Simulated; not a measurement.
# YSe, r2SCAN: a self-consistent calculation at fixed positions

Program: an electronic-structure code (development build), plane waves with its own PAW datasets. The cell is a known structure type with other elements put in, at an estimated volume, with no exact symmetry. It was generated, and needn't be a real material.

## Input

Lengths are in Å, energies in eV and positions fractional. Keys for the starting density, mixing and convergence are left out.

```yaml
crystal:
  lattice:
    - [-0.05879973, 2.94861978, 2.91164862]
    - [2.83702588, 0.03515203, 2.81769686]
    - [2.84457598, 2.86221913, 0.02760092]
  atoms:
    - { symbol: "Y", position: [0.512522, 0.479895, 0.510174] }
    - { symbol: Se, position: [0.021924, 0.999636, 0.984508] }
kpoints:
  mp_grid: { grid: [5, 6, 6], shift: [0.0, 0.0, 0.0] }
magnetization:
  spin_polarized: false
scf:
  occupations: { method: gaussian, width: 0.112 }
  lower_state_search: "off"
hamiltonian:
  pseudopotentials: { kind: paw }
  xc: r2scan
basis:
  ecutwfc: 500
```

## Result

- Free energy: -9341.8563 eV per cell, -4670.9281 eV per atom (its zero depends on the PAW datasets)
- Energy extrapolated to zero smearing: -9341.8528 eV per cell
- Valence electrons: 27
- k-points at the start of the run: 92
- Spin: not polarised

Electrons near each atom are the smooth valence density's integral over a sphere (radii in Å: Y 1.40, Se 1.40). The spheres may overlap, only waves up to 11 Å⁻¹ are summed, and the values aren't ionic charges.

| Atom | Electrons |
|---|---|
| Y 1 | 8.90 |
| Se 2 | 15.28 |

Long-wave Fourier components of the smooth valence density, as its integral over the cell times exp(-iG·r), in electrons:

| h k l | d, Å | Re | Im |
|---|---|---|---|
| 1 0 0 | 3.405 | 5.73 | -1.16 |
| 1 1 1 | 3.314 | 5.80 | -0.35 |
| 0 0 1 | 3.272 | 5.75 | 1.50 |
| 0 1 0 | 3.260 | 5.84 | -0.71 |
| 1 0 1 | 2.886 | 15.6 | -1.14 |
| 0 1 1 | 2.869 | 15.5 | 1.36 |
| 1 1 0 | 2.848 | 15.3 | -1.18 |
| 2 1 1 | 2.071 | 10.9 | -1.70 |
| 1 -1 0 | 2.052 | 10.8 | -1.72 |
| 1 0 -1 | 2.045 | 10.7 | -1.90 |
| 1 1 2 | 2.018 | 10.7 | 0.24 |
| 1 2 1 | 1.999 | 10.6 | 0.03 |
| 0 1 -1 | 1.986 | 10.4 | -0.21 |
| 2 0 1 | 1.770 | 4.56 | -0.74 |

This state isn't known to be the ground state.
